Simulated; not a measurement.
# Yb4HgP2, PBE: a self-consistent calculation at fixed positions

Program: an electronic-structure code (development build), plane waves with its own PAW datasets. The cell is a known structure type with other elements put in, then strained and with its atoms displaced. It was generated, and needn't be a real material.

## Input

Lengths are in Å, energies in eV and positions fractional. Keys for the starting density, mixing and convergence are left out.

```yaml
crystal:
  lattice:
    - [5.030963, 0.01739, 0.026699]
    - [-2.500422, 4.380324, 0.013783]
    - [0.035181, -2.872945, 8.533789]
  atoms:
    - { symbol: Yb, position: [0.233627, 0.41933, 0.624424] }
    - { symbol: Yb, position: [0.752281, 0.580318, 0.3738] }
    - { symbol: Hg, position: [0.003604, 0.031839, 0.007759] }
    - { symbol: P, position: [0.113087, 0.194599, 0.282312] }
    - { symbol: P, position: [0.851817, 0.775171, 0.715945] }
    - { symbol: Yb, position: [0.408903, 0.795345, 0.184167] }
    - { symbol: Yb, position: [0.595766, 0.189212, 0.740983] }
kpoints:
  mp_grid: { grid: [4, 4, 2], shift: [0.5, 0.5, 0.0] }
magnetization:
  spin_polarized: false
scf:
  occupations: { method: fermi_dirac }
  lower_state_search: "off"
hamiltonian:
  pseudopotentials: { kind: paw }
  xc: pbe
basis:
  ecutwfc: 420
```

## Result

- Free energy: -70507.2586 eV per cell, -10072.4655 eV per atom (its zero depends on the PAW datasets)
- Energy extrapolated to zero smearing: -70507.1101 eV per cell
- Valence electrons: 126
- k-points at the start of the run: 16
- Spin: not polarised

Electrons near each atom are the smooth valence density's integral over a sphere (radii in Å: Yb 1.40, Hg 1.40, P 1.39). The spheres may overlap, only waves up to 11 Å⁻¹ are summed, and the values aren't ionic charges.

| Atom | Electrons |
|---|---|
| Yb 1 | 22.17 |
| Yb 2 | 22.08 |
| Hg 3 | 18.72 |
| P 4 | 4.65 |
| P 5 | 4.63 |
| Yb 6 | 22.03 |
| Yb 7 | 22.14 |

Long-wave Fourier components of the smooth valence density, as its integral over the cell times exp(-iG·r), in electrons:

| h k l | d, Å | Re | Im |
|---|---|---|---|
| 0 0 1 | 8.551 | -7.25 | 0.80 |
| 1 0 0 | 4.326 | -10.3 | 0.73 |
| 0 1 -1 | 4.317 | -1.63 | 4.42 |
| 1 -1 0 | 4.288 | 6.82 | 5.50 |
| 0 0 2 | 4.276 | -22.5 | -18.0 |
| 0 1 0 | 4.168 | -4.48 | -2.41 |
| 1 -1 1 | 4.125 | -2.01 | 3.23 |
| 1 0 -1 | 4.124 | 5.02 | -4.10 |
| 1 0 1 | 3.642 | 9.57 | -5.85 |
| 0 1 -2 | 3.601 | 7.72 | 7.44 |
| 1 -1 -1 | 3.596 | -2.81 | 11.5 |
| 0 1 1 | 3.356 | 75.2 | 5.97 |
| 1 -1 2 | 3.324 | 70.7 | 15.8 |
| 1 0 -2 | 3.305 | 73.7 | -14.0 |

This state isn't known to be the ground state.
